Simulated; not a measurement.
# O7Al3Te, a composed functional: a self-consistent calculation at fixed positions

Program: an electronic-structure code (development build), plane waves with its own PAW datasets. The cell is a crystal's, with a point defect. It was generated, and needn't be a real material.

## Input

Lengths are in Å, energies in eV and positions fractional. Keys for the starting density, mixing and convergence are left out.

```yaml
crystal:
  lattice:
    - [0.020833, 4.060814, 4.05265]
    - [4.084515, -0.005832, 4.079316]
    - [4.037212, 4.040175, 0.041471]
  atoms:
    - { symbol: O, position: [0.771997, 0.733321, 0.750627] }
    - { symbol: O, position: [0.72667, 0.30038, 0.242719] }
    - { symbol: O, position: [0.716513, 0.261205, 0.769179] }
    - { symbol: O, position: [0.232095, 0.743597, 0.763136] }
    - { symbol: O, position: [0.237101, 0.732283, 0.25878] }
    - { symbol: O, position: [0.772136, 0.71476, 0.242053] }
    - { symbol: O, position: [0.255709, 0.242926, 0.743422] }
    - { symbol: Al, position: [0.61684, 0.621996, 0.635367] }
    - { symbol: Al, position: [0.626966, 0.629367, 0.125891] }
    - { symbol: Al, position: [0.626708, 0.142019, 0.625535] }
    - { symbol: Te, position: [0.00233, 0.000986, 0.985838] }
kpoints:
  mp_grid: { grid: [4, 4, 4], shift: [0.0, 0.5, 0.5] }
magnetization:
  spin_polarized: false
scf:
  occupations: { method: fermi_dirac }
  lower_state_search: "off"
hamiltonian:
  pseudopotentials: { kind: paw }
  xc: { exchange: r2scan, correlation: pbesol }
total_charge: 1
basis:
  ecutwfc: 500
```

## Result

- Free energy: -12632.7982 eV per cell, -1148.4362 eV per atom (its zero depends on the PAW datasets)
- Energy extrapolated to zero smearing: -12632.7750 eV per cell
- Valence electrons: 66
- k-points at the start of the run: 32
- Spin: not polarised

Electrons near each atom are the smooth valence density's integral over a sphere (radii in Å: O 0.95, Al 1.40, Te 1.40). The spheres may overlap, only waves up to 11 Å⁻¹ are summed, and the values aren't ionic charges.

| Atom | Electrons |
|---|---|
| O 1 | 5.89 |
| O 2 | 5.94 |
| O 3 | 5.97 |
| O 4 | 5.75 |
| O 5 | 5.65 |
| O 6 | 5.91 |
| O 7 | 5.74 |
| Al 8 | 4.14 |
| Al 9 | 5.65 |
| Al 10 | 4.32 |
| Te 11 | 14.20 |

Long-wave Fourier components of the smooth valence density, as its integral over the cell times exp(-iG·r), in electrons:

| h k l | d, Å | Re | Im |
|---|---|---|---|
| 0 1 0 | 4.707 | 6.45 | 6.39 |
| 1 1 1 | 4.698 | 9.79 | -5.54 |
| 1 0 0 | 4.666 | 9.67 | 7.38 |
| 0 0 1 | 4.634 | 12.2 | 7.39 |
| 1 0 1 | 4.053 | 16.1 | 0.68 |
| 0 1 1 | 4.050 | 16.0 | 4.25 |
| 1 1 0 | 4.045 | 15.9 | 0.05 |
| 1 2 1 | 2.886 | 4.60 | 1.23 |
| 1 -1 0 | 2.874 | 4.83 | -6.62 |
| 2 1 1 | 2.869 | 4.71 | -1.54 |
| 0 1 -1 | 2.858 | 3.75 | -3.06 |
| 1 1 2 | 2.856 | 3.83 | 2.87 |
| 1 0 -1 | 2.838 | 4.28 | 0.46 |
| 0 2 1 | 2.457 | 7.82 | -4.30 |

This state isn't known to be the ground state.
